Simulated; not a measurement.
# Ni10Yb2, PBE: a self-consistent calculation at fixed positions

Program: an electronic-structure code (development build), plane waves with its own PAW datasets. The cell matches entry 1537958 of the Crystallography Open Database, at 1.002 times its volume per atom.

## Input

Lengths are in Å, energies in eV and positions fractional. Keys for the starting density, mixing and convergence are left out.

```yaml
crystal:
  lattice:
    - [4.84935961, 0.0, 0.0]
    - [-2.42467981, 4.19967349, 0.0]
    - [0.0, 0.0, 7.92785755]
  atoms:
    - { symbol: Ni, position: [0.5, 0.0, 0.25], spin: 2.0 }
    - { symbol: Ni, position: [0.5, 0.0, 0.75], spin: 2.0 }
    - { symbol: Ni, position: [0.5, 0.5, 0.25], spin: 2.0 }
    - { symbol: Ni, position: [0.5, 0.5, 0.75], spin: 2.0 }
    - { symbol: Ni, position: [0.0, 0.5, 0.25], spin: 2.0 }
    - { symbol: Ni, position: [0.0, 0.5, 0.75], spin: 2.0 }
    - { symbol: Yb, position: [0.0, 0.0, 0.0], spin: 1.0 }
    - { symbol: Yb, position: [0.0, 0.0, 0.5], spin: 1.0 }
    - { symbol: Ni, position: [0.3333, 0.6667, 0.0], spin: 2.0 }
    - { symbol: Ni, position: [0.3333, 0.6667, 0.5], spin: 2.0 }
    - { symbol: Ni, position: [0.6666, 0.3333, 0.0], spin: 2.0 }
    - { symbol: Ni, position: [0.6666, 0.3333, 0.5], spin: 2.0 }
kpoints:
  mp_grid: { grid: [4, 4, 3], shift: [0.0, 0.0, 0.5] }
magnetization:
  spin_polarized: true
scf:
  occupations: { method: cold, width: 0.0119 }
hamiltonian:
  pseudopotentials: { kind: paw }
  xc: pbe
basis:
  ecutwfc: 420
```

## Result

- Free energy: -85989.5711 eV per cell, -7165.7976 eV per atom (its zero depends on the PAW datasets)
- Energy extrapolated to zero smearing: -85989.5712 eV per cell
- Valence electrons: 228
- k-points at the start of the run: 14
- Spin: collinear

Electrons near each atom are the smooth valence density's integral over a sphere (radii in Å: Ni 1.38, Yb 1.40). The spheres may overlap, only waves up to 11 Å⁻¹ are summed, and the values aren't ionic charges. The spin moments are the program's own, from other spheres that don't overlap.

| Atom | Electrons | Spin moment, μB |
|---|---|---|
| Ni 1 | 17.95 | 0.60 |
| Ni 2 | 17.95 | 0.60 |
| Ni 3 | 17.95 | 0.60 |
| Ni 4 | 17.95 | 0.60 |
| Ni 5 | 17.95 | 0.60 |
| Ni 6 | 17.95 | 0.60 |
| Yb 7 | 22.13 | 0.37 |
| Yb 8 | 22.13 | 0.37 |
| Ni 9 | 17.93 | 0.50 |
| Ni 10 | 17.93 | 0.50 |
| Ni 11 | 17.93 | 0.50 |
| Ni 12 | 17.93 | 0.50 |

Long-wave Fourier components of the smooth valence density, as its integral over the cell times exp(-iG·r), in electrons:

| h k l | d, Å | Re | Im |
|---|---|---|---|
| 0 1 0 | 4.200 | -23.2 | 0.00 |
| 1 0 0 | 4.200 | -23.2 | -0.01 |
| 1 -1 0 | 4.200 | -23.2 | -0.01 |
| 0 0 2 | 3.964 | 7.48 | 0.00 |
| 0 1 2 | 2.883 | 32.0 | 0.00 |
| 0 1 -2 | 2.883 | 32.0 | 0.00 |
| 1 0 2 | 2.883 | 32.0 | -0.01 |
| 1 0 -2 | 2.883 | 32.0 | -0.01 |
| 1 -1 2 | 2.883 | 32.0 | -0.01 |
| 1 -1 -2 | 2.883 | 32.0 | -0.01 |
| 1 1 0 | 2.425 | 52.3 | 0.02 |
| 1 -2 0 | 2.425 | 52.3 | 0.02 |
| 2 -1 0 | 2.425 | 52.3 | 0.03 |
| 0 2 0 | 2.100 | 68.2 | 0.00 |

This state isn't known to be the ground state.
